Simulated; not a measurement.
# Se4Cu4Cd4, r2SCAN: a self-consistent calculation at fixed positions

Program: an electronic-structure code (development build), plane waves with its own PAW datasets. The cell is a known structure type with other elements put in, then strained and with its atoms displaced. It was generated, and needn't be a real material.

## Input

Lengths are in Å, energies in eV and positions fractional. Keys for the starting density, mixing and convergence are left out.

```yaml
crystal:
  lattice:
    - [6.910733, -0.18555, 0.057895]
    - [-0.115106, 4.402888, 0.174157]
    - [0.067299, 0.326345, 8.060106]
  atoms:
    - { symbol: Se, position: [0.319007, 0.274212, 0.098144] }
    - { symbol: Se, position: [0.14796, 0.737439, 0.598423] }
    - { symbol: Se, position: [0.801901, 0.330011, 0.3562] }
    - { symbol: Se, position: [0.678778, 0.734959, 0.88864] }
    - { symbol: Cu, position: [0.660862, 0.242831, 0.09112] }
    - { symbol: Cu, position: [0.827067, 0.719655, 0.576503] }
    - { symbol: Cu, position: [0.176213, 0.284193, 0.433667] }
    - { symbol: Cu, position: [0.33553, 0.796063, 0.904313] }
    - { symbol: Cd, position: [0.499401, 0.278705, 0.65513] }
    - { symbol: Cd, position: [0.014728, 0.786258, 0.167633] }
    - { symbol: Cd, position: [0.018954, 0.184275, 0.837764] }
    - { symbol: Cd, position: [0.495252, 0.765778, 0.319369] }
kpoints:
  mp_grid: { grid: [3, 4, 3], shift: [0.0, 0.0, 0.5] }
magnetization:
  spin_polarized: false
scf:
  occupations: { method: fermi_dirac }
  lower_state_search: "off"
hamiltonian:
  pseudopotentials: { kind: paw }
  xc: r2scan
basis:
  ecutwfc: 500
```

## Result

- Free energy: -81509.7701 eV per cell, -6792.4808 eV per atom (its zero depends on the PAW datasets)
- Energy extrapolated to zero smearing: -81509.7005 eV per cell
- Valence electrons: 220
- k-points at the start of the run: 19
- Spin: not polarised

Electrons near each atom are the smooth valence density's integral over a sphere (radii in Å: Se 1.40, Cu 1.40, Cd 1.40). The spheres may overlap, only waves up to 11 Å⁻¹ are summed, and the values aren't ionic charges.

| Atom | Electrons |
|---|---|
| Se 1 | 15.02 |
| Se 2 | 15.14 |
| Se 3 | 15.09 |
| Se 4 | 15.02 |
| Cu 5 | 18.47 |
| Cu 6 | 18.47 |
| Cu 7 | 18.29 |
| Cu 8 | 18.36 |
| Cd 9 | 18.60 |
| Cd 10 | 18.59 |
| Cd 11 | 18.58 |
| Cd 12 | 18.61 |

Long-wave Fourier components of the smooth valence density, as its integral over the cell times exp(-iG·r), in electrons:

| h k l | d, Å | Re | Im |
|---|---|---|---|
| 0 0 1 | 8.040 | 0.39 | -2.41 |
| 1 0 0 | 6.902 | -1.61 | -2.81 |
| 1 0 1 | 5.289 | -9.20 | 1.68 |
| 1 0 -1 | 5.186 | -17.9 | -3.11 |
| 0 1 0 | 4.387 | -2.90 | 2.20 |
| 0 0 2 | 4.020 | 9.22 | -2.11 |
| 0 1 1 | 3.989 | 8.10 | 3.04 |
| 1 -1 0 | 3.797 | 7.12 | -13.8 |
| 0 1 -1 | 3.727 | 28.3 | -7.40 |
| 1 1 0 | 3.615 | 0.77 | -2.74 |
| 1 -1 -1 | 3.514 | -9.28 | -7.35 |
| 1 0 2 | 3.504 | 8.08 | -7.85 |
| 2 0 0 | 3.451 | -2.00 | -9.43 |
| 1 0 -2 | 3.444 | -3.56 | -5.36 |

This state isn't known to be the ground state.
